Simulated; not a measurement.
# Ga2H2Ge2Ca2, a composed functional: a self-consistent calculation at fixed positions

Program: an electronic-structure code (development build), plane waves with its own PAW datasets. The cell is strained, with displaced atoms. It was generated, and needn't be a real material.

## Input

Lengths are in Å, energies in eV and positions fractional. Keys for the starting density, mixing and convergence are left out.

```yaml
crystal:
  lattice:
    - [2.125546, 3.675122, -4.912157]
    - [-2.116052, 3.665618, -0.003013]
    - [2.131132, 3.670302, 4.910962]
  atoms:
    - { symbol: Ga, position: [0.033056, 0.69621, 0.617576] }
    - { symbol: Ga, position: [0.579921, 0.649424, 0.135909] }
    - { symbol: H, position: [0.378446, 0.6554, 0.315375] }
    - { symbol: H, position: [0.87667, 0.657435, 0.817366] }
    - { symbol: Ge, position: [0.43837, 0.352168, 0.888167] }
    - { symbol: Ge, position: [0.983439, 0.293716, 0.380304] }
    - { symbol: Ca, position: [0.010513, 0.961925, 0.018084] }
    - { symbol: Ca, position: [0.515595, 0.989554, 0.487978] }
kpoints:
  mp_grid: { grid: [3, 5, 3], shift: [0.5, 0.0, 0.5] }
magnetization:
  spin_polarized: false
scf:
  occupations: { method: fermi_dirac, width: 0.0426 }
  lower_state_search: "off"
hamiltonian:
  pseudopotentials: { kind: paw }
  xc: { exchange: r2scan, correlation: pbe }
basis:
  ecutwfc: 500
```

## Result

- Free energy: -19863.2174 eV per cell, -2482.9022 eV per atom (its zero depends on the PAW datasets)
- Energy extrapolated to zero smearing: -19863.2174 eV per cell
- Valence electrons: 76
- k-points at the start of the run: 23
- Spin: not polarised

Electrons near each atom are the smooth valence density's integral over a sphere (radii in Å: Ga 1.40, H 0.66, Ge 1.40, Ca 1.40). The spheres may overlap, only waves up to 11 Å⁻¹ are summed, and the values aren't ionic charges.

| Atom | Electrons |
|---|---|
| Ga 1 | 12.18 |
| Ga 2 | 12.10 |
| H 3 | 0.66 |
| H 4 | 0.67 |
| Ge 5 | 12.99 |
| Ge 6 | 13.09 |
| Ca 7 | 8.32 |
| Ca 8 | 8.35 |

Long-wave Fourier components of the smooth valence density, as its integral over the cell times exp(-iG·r), in electrons:

| h k l | d, Å | Re | Im |
|---|---|---|---|
| 0 0 1 | 5.891 | -0.53 | -2.95 |
| 1 0 0 | 5.888 | 1.97 | -0.01 |
| 1 0 -1 | 4.912 | -24.3 | -0.05 |
| 1 1 0 | 3.889 | 0.81 | 1.20 |
| 0 1 1 | 3.885 | -6.15 | -0.77 |
| 1 0 1 | 3.679 | -7.98 | 0.34 |
| 1 1 1 | 3.669 | -11.2 | 2.49 |
| 0 1 0 | 3.669 | -6.98 | 1.71 |
| 1 0 -2 | 2.992 | -3.84 | 1.14 |
| 2 0 -1 | 2.991 | 1.86 | 2.84 |
| 0 0 2 | 2.946 | 11.5 | 1.85 |
| 2 0 0 | 2.944 | 40.1 | -2.93 |
| 1 1 -1 | 2.941 | 40.3 | 2.84 |
| 2 1 0 | 2.941 | 14.1 | -2.60 |

This state isn't known to be the ground state.
